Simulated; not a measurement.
# Au4I4, r2SCAN: a self-consistent calculation at fixed positions

Program: an electronic-structure code (development build), plane waves with its own PAW datasets. The cell matches entry 9008986 of the Crystallography Open Database, at 1.016 times its volume per atom.

## Input

Lengths are in Å, energies in eV and positions fractional. Keys for the starting density, mixing and convergence are left out.

```yaml
crystal:
  lattice:
    - [4.373594, 0.0, 0.0]
    - [0.0, 4.373594, 0.0]
    - [0.0, 0.0, 13.80447]
  atoms:
    - { symbol: Au, position: [0.0, 0.0, 0.0] }
    - { symbol: Au, position: [0.5, 0.0, 0.5] }
    - { symbol: Au, position: [0.5, 0.5, 0.0] }
    - { symbol: Au, position: [0.0, 0.5, 0.5] }
    - { symbol: I, position: [0.25, 0.25, 0.153] }
    - { symbol: I, position: [0.25, 0.25, 0.653] }
    - { symbol: I, position: [0.75, 0.75, 0.347] }
    - { symbol: I, position: [0.75, 0.75, 0.847] }
kpoints:
  mp_grid: { grid: [4, 4, 2], shift: [0.5, 0.5, 0.5] }
magnetization:
  spin_polarized: false
scf:
  occupations: { method: fermi_dirac }
  lower_state_search: "off"
hamiltonian:
  pseudopotentials: { kind: paw }
  xc: r2scan
basis:
  ecutwfc: 500
```

## Result

- Free energy: -82766.8031 eV per cell, -10345.8504 eV per atom (its zero depends on the PAW datasets)
- Energy extrapolated to zero smearing: -82766.8031 eV per cell
- Valence electrons: 144
- k-points at the start of the run: 3
- Spin: not polarised

Electrons near each atom are the smooth valence density's integral over a sphere (radii in Å: Au 1.40, I 1.40). The spheres may overlap, only waves up to 11 Å⁻¹ are summed, and the values aren't ionic charges.

| Atom | Electrons |
|---|---|
| Au 1 | 17.83 |
| Au 2 | 17.83 |
| Au 3 | 17.83 |
| Au 4 | 17.83 |
| I 5 | 15.13 |
| I 6 | 15.13 |
| I 7 | 15.13 |
| I 8 | 15.13 |

Long-wave Fourier components of the smooth valence density, as its integral over the cell times exp(-iG·r), in electrons:

| h k l | d, Å | Re | Im |
|---|---|---|---|
| 0 0 2 | 6.902 | 47.9 | 0.00 |
| 0 1 2 | 3.694 | -44.1 | 0.00 |
| 0 1 -2 | 3.694 | 44.1 | 0.00 |
| 1 0 2 | 3.694 | -44.1 | 0.00 |
| 1 0 -2 | 3.694 | 44.1 | 0.00 |
| 0 0 4 | 3.451 | 17.8 | 0.00 |
| 1 1 0 | 3.093 | -41.1 | 0.00 |
| 1 -1 0 | 3.093 | 41.1 | 0.00 |
| 1 1 1 | 3.018 | 47.0 | 0.00 |
| 1 1 -1 | 3.018 | 47.0 | 0.00 |
| 1 -1 1 | 3.018 | 47.0 | 0.00 |
| 1 -1 -1 | 3.018 | 47.0 | 0.00 |
| 1 1 2 | 2.822 | 13.1 | 0.00 |
| 1 1 -2 | 2.822 | 13.1 | 0.00 |

This state isn't known to be the ground state.
